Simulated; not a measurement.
# FeO3La, r2SCANh: a self-consistent calculation at fixed positions

Program: an electronic-structure code (development build), plane waves with its own PAW datasets. The cell is strained, with displaced atoms. It was generated, and needn't be a real material.

## Input

Lengths are in Å, energies in eV and positions fractional. Keys for the starting density, mixing and convergence are left out.

```yaml
crystal:
  lattice:
    - [3.88218, 0.002529, -0.001723]
    - [0.002529, 3.830428, 0.077344]
    - [-0.001723, 0.077344, 3.828052]
  atoms:
    - { symbol: Fe, position: [0.547063, 0.484272, 0.502875], spin: 4.0 }
    - { symbol: O, position: [0.527777, 0.494112, 0.958659], spin: 0.0 }
    - { symbol: O, position: [0.991448, 0.458859, 0.541342], spin: 0.0 }
    - { symbol: O, position: [0.474692, 0.992316, 0.486884], spin: 0.0 }
    - { symbol: La, position: [0.962791, 0.03905, 0.95179], spin: 0.0 }
kpoints:
  mp_grid: { grid: [5, 5, 5], shift: [0, 0, 0] }
magnetization:
  spin_polarized: true
scf:
  occupations: { method: fermi_dirac }
hamiltonian:
  pseudopotentials: { kind: paw }
  xc: r2scanh
basis:
  ecutwfc: 500
```

## Result

- Free energy: -12459.2593 eV per cell, -2491.8519 eV per atom (its zero depends on the PAW datasets)
- Energy extrapolated to zero smearing: -12459.2575 eV per cell
- Valence electrons: 45
- k-points at the start of the run: 63
- Spin: collinear
- Total spin moment of the cell: about 5.0 μB

Electrons near each atom are the smooth valence density's integral over a sphere (radii in Å: Fe 1.40, O 0.95, La 1.40). The spheres may overlap, only waves up to 11 Å⁻¹ are summed, and the values aren't ionic charges. The spin moments are the program's own, from other spheres that don't overlap.

| Atom | Electrons | Spin moment, μB |
|---|---|---|
| Fe 1 | 17.13 | 3.68 |
| O 2 | 5.87 | 0.23 |
| O 3 | 5.90 | 0.23 |
| O 4 | 5.81 | 0.24 |
| La 5 | 8.24 | 0.00 |

Long-wave Fourier components of the smooth valence density, as the integral over the cell of the density times exp(-iG·r), in electrons:

| h k l | d, Å | Re | Im |
|---|---|---|---|
| 1 0 0 | 3.882 | -11.6 | 5.38 |
| 0 1 0 | 3.828 | -12.0 | -3.89 |
| 0 0 1 | 3.826 | -12.3 | 4.15 |
| 0 1 1 | 2.762 | 9.98 | -0.78 |
| 1 1 0 | 2.728 | 9.74 | -4.92 |
| 1 0 -1 | 2.726 | 9.85 | -2.33 |
| 1 -1 0 | 2.724 | 8.47 | -3.04 |
| 1 0 1 | 2.724 | 8.63 | -0.02 |
| 0 1 -1 | 2.653 | 8.42 | 2.73 |
| 1 1 1 | 2.251 | 3.56 | 4.26 |
| 1 -1 -1 | 2.250 | 3.83 | 2.46 |
| 1 1 -1 | 2.192 | 2.48 | 2.00 |
| 1 -1 1 | 2.189 | 3.05 | 4.27 |
| 2 0 0 | 1.941 | 16.3 | -3.77 |

This state isn't known to be the ground state. A hybrid can settle in a wrong state on a partly filled d or f shell, so these values are doubtful.
